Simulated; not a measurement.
# K4Ge2As4, a composed functional: a self-consistent calculation at fixed positions

Program: an electronic-structure code (development build), plane waves with its own PAW datasets. The cell matches entry 1008520 of the Crystallography Open Database, at 0.995 times its volume per atom.

## Input

Lengths are in Å, energies in eV and positions fractional. Keys for the starting density, mixing and convergence are left out.

```yaml
crystal:
  lattice:
    - [0.0, 0.0, 6.536657]
    - [6.634487, -3.507913, 3.268328]
    - [6.634487, 3.507913, -3.268328]
  atoms:
    - { symbol: K, position: [0.337, 0.0186, 0.6926] }
    - { symbol: K, position: [0.663, 0.9814, 0.3074] }
    - { symbol: K, position: [0.163, 0.6926, 0.0186] }
    - { symbol: K, position: [0.837, 0.3074, 0.9814] }
    - { symbol: Ge, position: [0.25, 0.5, 0.5] }
    - { symbol: Ge, position: [0.75, 0.5, 0.5] }
    - { symbol: As, position: [0.3269, 0.7761, 0.4299] }
    - { symbol: As, position: [0.6731, 0.2239, 0.5701] }
    - { symbol: As, position: [0.1731, 0.4299, 0.7761] }
    - { symbol: As, position: [0.8269, 0.5701, 0.2239] }
kpoints:
  mp_grid: { grid: [2, 2, 2], shift: [0, 0, 0] }
magnetization:
  spin_polarized: false
scf:
  occupations: { method: fermi_dirac }
hamiltonian:
  pseudopotentials: { kind: paw }
  xc:
    exchange: hjs_pbesol
    correlation: pbesol
    exx: { coeff: 0.175, omega: 0.282 }
basis:
  ecutwfc: 420
```

## Result

The hybrid ran on the mesh above. Its free energy and density were then corrected to a 4×3×3 mesh, by adding the change that a PBEsol run showed between the two meshes.

- Free energy: -33902.4975 eV per cell, -3390.2497 eV per atom (its zero depends on the PAW datasets)
- Valence electrons: 124
- k-points at the start of the run: 5
- Spin: not polarised

Electrons near each atom are the smooth valence density's integral over a sphere (radii in Å: K 1.40, Ge 1.40, As 1.40). The spheres may overlap, only waves up to 11 Å⁻¹ are summed, and the values aren't ionic charges.

| Atom | Electrons |
|---|---|
| K 1 | 7.81 |
| K 2 | 7.81 |
| K 3 | 7.81 |
| K 4 | 7.81 |
| Ge 5 | 13.09 |
| Ge 6 | 13.09 |
| As 7 | 14.12 |
| As 8 | 14.12 |
| As 9 | 14.12 |
| As 10 | 14.12 |

Long-wave Fourier components of the smooth valence density, as its integral over the cell times exp(-iG·r), in electrons:

| h k l | d, Å | Re | Im |
|---|---|---|---|
| 0 1 1 | 6.635 | 33.1 | 0.00 |
| 0 0 1 | 6.202 | -35.6 | 0.00 |
| 0 1 0 | 6.202 | -35.6 | 0.00 |
| 1 0 -2 | 3.880 | -19.7 | 0.00 |
| 1 2 0 | 3.880 | 19.7 | 0.00 |
| 1 1 1 | 3.880 | -19.7 | 0.00 |
| 1 -1 -1 | 3.880 | 19.7 | 0.00 |
| 0 1 2 | 3.741 | -24.7 | 0.00 |
| 0 2 1 | 3.741 | -24.7 | 0.00 |
| 0 1 -1 | 3.508 | -14.7 | 0.00 |
| 0 2 2 | 3.317 | -35.4 | 0.00 |
| 2 1 -1 | 3.268 | 44.8 | 0.00 |
| 0 0 2 | 3.101 | 15.2 | 0.00 |
| 0 2 0 | 3.101 | 15.2 | 0.00 |

This state isn't known to be the ground state.
